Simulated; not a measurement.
# Os2Si2La, r2SCAN: a self-consistent calculation at fixed positions

Program: an electronic-structure code (development build), plane waves with its own PAW datasets. The cell is strained, with displaced atoms. It was generated, and needn't be a real material.

## Input

Lengths are in Å, energies in eV and positions fractional. Keys for the starting density, mixing and convergence are left out.

```yaml
crystal:
  lattice:
    - [-0.044934, 4.378144, -0.051255]
    - [4.253003, -0.044934, -0.029196]
    - [2.139008, 2.228002, -5.165718]
  atoms:
    - { symbol: Os, position: [0.803239, 0.217546, 0.462793] }
    - { symbol: Os, position: [0.202732, 0.747166, 0.539257] }
    - { symbol: Si, position: [0.435299, 0.451804, 0.211231] }
    - { symbol: Si, position: [0.637947, 0.617142, 0.727274] }
    - { symbol: La, position: [0.977407, 0.929999, 0.960578] }
kpoints:
  mp_grid: { grid: [5, 5, 4], shift: [0.0, 0.5, 0.0] }
magnetization:
  spin_polarized: false
scf:
  occupations: { method: methfessel_paxton, width: 0.0832 }
  lower_state_search: "off"
hamiltonian:
  pseudopotentials: { kind: paw }
  xc: r2scan
basis:
  ecutwfc: 500
```

## Result

- Free energy: -30338.9580 eV per cell, -6067.7916 eV per atom (its zero depends on the PAW datasets)
- Energy extrapolated to zero smearing: -30338.9578 eV per cell
- Valence electrons: 51
- k-points at the start of the run: 51
- Spin: not polarised

Electrons near each atom are the smooth valence density's integral over a sphere (radii in Å: Os 1.40, Si 1.40, La 1.40). The spheres may overlap, only waves up to 11 Å⁻¹ are summed, and the values aren't ionic charges.

| Atom | Electrons |
|---|---|
| Os 1 | 14.87 |
| Os 2 | 15.00 |
| Si 3 | 3.57 |
| Si 4 | 3.98 |
| La 5 | 8.38 |

Long-wave Fourier components of the smooth valence density, as its integral over the cell times exp(-iG·r), in electrons:

| h k l | d, Å | Re | Im |
|---|---|---|---|
| 0 0 1 | 5.124 | -17.9 | 2.09 |
| 1 0 1 | 4.060 | 1.36 | 2.50 |
| 1 0 0 | 3.990 | 10.1 | 1.47 |
| 0 1 1 | 3.947 | -5.04 | 3.06 |
| 0 1 0 | 3.908 | 4.11 | 3.49 |
| 1 -1 0 | 3.082 | -10.7 | 0.96 |
| 1 1 1 | 3.018 | -13.6 | 0.81 |
| 1 0 2 | 2.725 | 1.14 | 2.25 |
| 0 1 2 | 2.682 | 11.8 | 3.62 |
| 1 0 -1 | 2.662 | -4.58 | -0.59 |
| 1 -1 1 | 2.649 | 18.8 | -2.24 |
| 0 1 -1 | 2.645 | 5.90 | 0.62 |
| 1 -1 -1 | 2.634 | 14.9 | -3.04 |
| 1 1 2 | 2.631 | 16.1 | 3.92 |

This state isn't known to be the ground state.
